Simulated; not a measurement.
# Bi2O4HoBr, PBE: a self-consistent calculation at fixed positions

Program: an electronic-structure code (development build), plane waves with its own PAW datasets. The cell is strained, with displaced atoms. It was generated, and needn't be a real material.

## Input

Lengths are in Å, energies in eV and positions fractional. Keys for the starting density, mixing and convergence are left out.

```yaml
crystal:
  lattice:
    - [3.844435, -0.007048, 0.015679]
    - [-0.007048, 3.825579, 0.031454]
    - [0.037081, 0.074391, 9.069051]
  atoms:
    - { symbol: Bi, position: [0.499153, 0.507065, 0.710666] }
    - { symbol: Bi, position: [0.480992, 0.500073, 0.269531] }
    - { symbol: O, position: [0.508545, 0.006554, 0.866993] }
    - { symbol: O, position: [0.040892, 0.503227, 0.860114] }
    - { symbol: O, position: [0.455786, 0.979908, 0.148619] }
    - { symbol: O, position: [0.003655, 0.518917, 0.150887] }
    - { symbol: Ho, position: [0.993256, 0.005085, 0.02983] }
    - { symbol: Br, position: [0.004564, 0.028594, 0.478856] }
kpoints:
  mp_grid: { grid: [5, 5, 2], shift: [0.5, 0.5, 0.0] }
magnetization:
  spin_polarized: true
scf:
  occupations: { method: gaussian, width: 0.029 }
hamiltonian:
  pseudopotentials: { kind: paw }
  xc: pbe
basis:
  ecutwfc: 420
```

## Result

- Free energy: -41168.8807 eV per cell, -5146.1101 eV per atom (its zero depends on the PAW datasets)
- Energy extrapolated to zero smearing: -41168.8807 eV per cell
- Valence electrons: 82
- k-points at the start of the run: 26
- Spin: collinear
- Total spin moment of the cell: about 4.0 μB

Electrons near each atom are the smooth valence density's integral over a sphere (radii in Å: Bi 1.40, O 0.95, Ho 1.40, Br 1.40). The spheres may overlap, only waves up to 11 Å⁻¹ are summed, and the values aren't ionic charges. The spin moments are the program's own, from other spheres that don't overlap.

| Atom | Electrons | Spin moment, μB |
|---|---|---|
| Bi 1 | 12.61 | 0.00 |
| Bi 2 | 12.85 | 0.00 |
| O 3 | 5.59 | 0.03 |
| O 4 | 5.60 | 0.03 |
| O 5 | 5.80 | 0.02 |
| O 6 | 5.79 | 0.01 |
| Ho 7 | 19.12 | 3.82 |
| Br 8 | 6.10 | 0.00 |

Long-wave Fourier components of the smooth valence density, as its integral over the cell times exp(-iG·r), in electrons:

| h k l | d, Å | Re | Im |
|---|---|---|---|
| 0 0 1 | 9.068 | 22.6 | -5.35 |
| 0 0 2 | 4.534 | -4.63 | -6.80 |
| 1 0 0 | 3.844 | 0.41 | -3.19 |
| 0 1 0 | 3.825 | 0.26 | 0.33 |
| 1 0 1 | 3.550 | 12.9 | -3.94 |
| 0 1 1 | 3.545 | 15.2 | -2.41 |
| 1 0 -1 | 3.529 | 15.6 | 2.65 |
| 0 1 -1 | 3.504 | 14.2 | 3.85 |
| 0 0 3 | 3.023 | 0.69 | -4.74 |
| 0 1 2 | 2.948 | 31.0 | -3.89 |
| 1 0 2 | 2.944 | 28.7 | -0.76 |
| 1 0 -2 | 2.920 | 28.4 | 4.60 |
| 0 1 -2 | 2.900 | 28.0 | 0.90 |
| 1 -1 0 | 2.717 | 12.1 | 2.44 |

This state isn't known to be the ground state. An open f shell has many self-consistent states, and a run often ends in a higher one.
